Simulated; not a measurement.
# Cd2O2, PBE: a self-consistent calculation at fixed positions

Program: an electronic-structure code (development build), plane waves with its own PAW datasets. The cell is strained, with displaced atoms. It was generated, and needn't be a real material.

## Input

Lengths are in Å, energies in eV and positions fractional. Keys for the starting density, mixing and convergence are left out.

```yaml
crystal:
  lattice:
    - [-2.344928, 0.001508, 2.347533]
    - [2.360244, 0.010283, 2.362849]
    - [0.008775, 4.716666, 0.011791]
  atoms:
    - { symbol: Cd, position: [0.003401, 0.027511, 0.076937] }
    - { symbol: Cd, position: [0.469012, 0.523896, 0.463044] }
    - { symbol: O, position: [0.010271, 0.957823, 0.474026] }
    - { symbol: O, position: [0.446179, 0.545707, 0.994735] }
kpoints:
  mp_grid: { grid: [5, 5, 4], shift: [0.5, 0.5, 0.0] }
magnetization:
  spin_polarized: false
scf:
  occupations: { method: gaussian, width: 0.0605 }
  lower_state_search: "off"
hamiltonian:
  pseudopotentials: { kind: paw }
  xc: pbe
basis:
  ecutwfc: 420
```

## Result

- Free energy: -17641.2177 eV per cell, -4410.3044 eV per atom (its zero depends on the PAW datasets)
- Energy extrapolated to zero smearing: -17641.2177 eV per cell
- Valence electrons: 52
- k-points at the start of the run: 51
- Spin: not polarised

Electrons near each atom are the smooth valence density's integral over a sphere (radii in Å: Cd 1.40, O 0.95). The spheres may overlap, only waves up to 11 Å⁻¹ are summed, and the values aren't ionic charges.

| Atom | Electrons |
|---|---|
| Cd 1 | 19.11 |
| Cd 2 | 18.84 |
| O 3 | 5.72 |
| O 4 | 5.59 |

Long-wave Fourier components of the smooth valence density, as its integral over the cell times exp(-iG·r), in electrons:

| h k l | d, Å | Re | Im |
|---|---|---|---|
| 0 0 1 | 4.717 | -1.36 | -12.3 |
| 0 1 0 | 3.340 | -0.03 | 2.29 |
| 1 0 0 | 3.318 | 0.53 | -4.96 |
| 0 1 1 | 2.734 | 14.6 | -7.34 |
| 0 1 -1 | 2.718 | 15.4 | 0.03 |
| 1 0 1 | 2.715 | 14.3 | -2.79 |
| 1 0 -1 | 2.713 | 15.7 | 4.80 |
| 0 0 2 | 2.358 | 23.4 | -2.77 |
| 1 1 0 | 2.355 | 29.3 | -0.73 |
| 1 -1 0 | 2.353 | 27.9 | 6.39 |
| 1 1 1 | 2.111 | -1.66 | -9.85 |
| 1 -1 -1 | 2.108 | -2.09 | 8.10 |
| 1 1 -1 | 2.103 | -0.28 | 4.61 |
| 1 -1 1 | 2.102 | 0.40 | -6.15 |

This state isn't known to be the ground state.
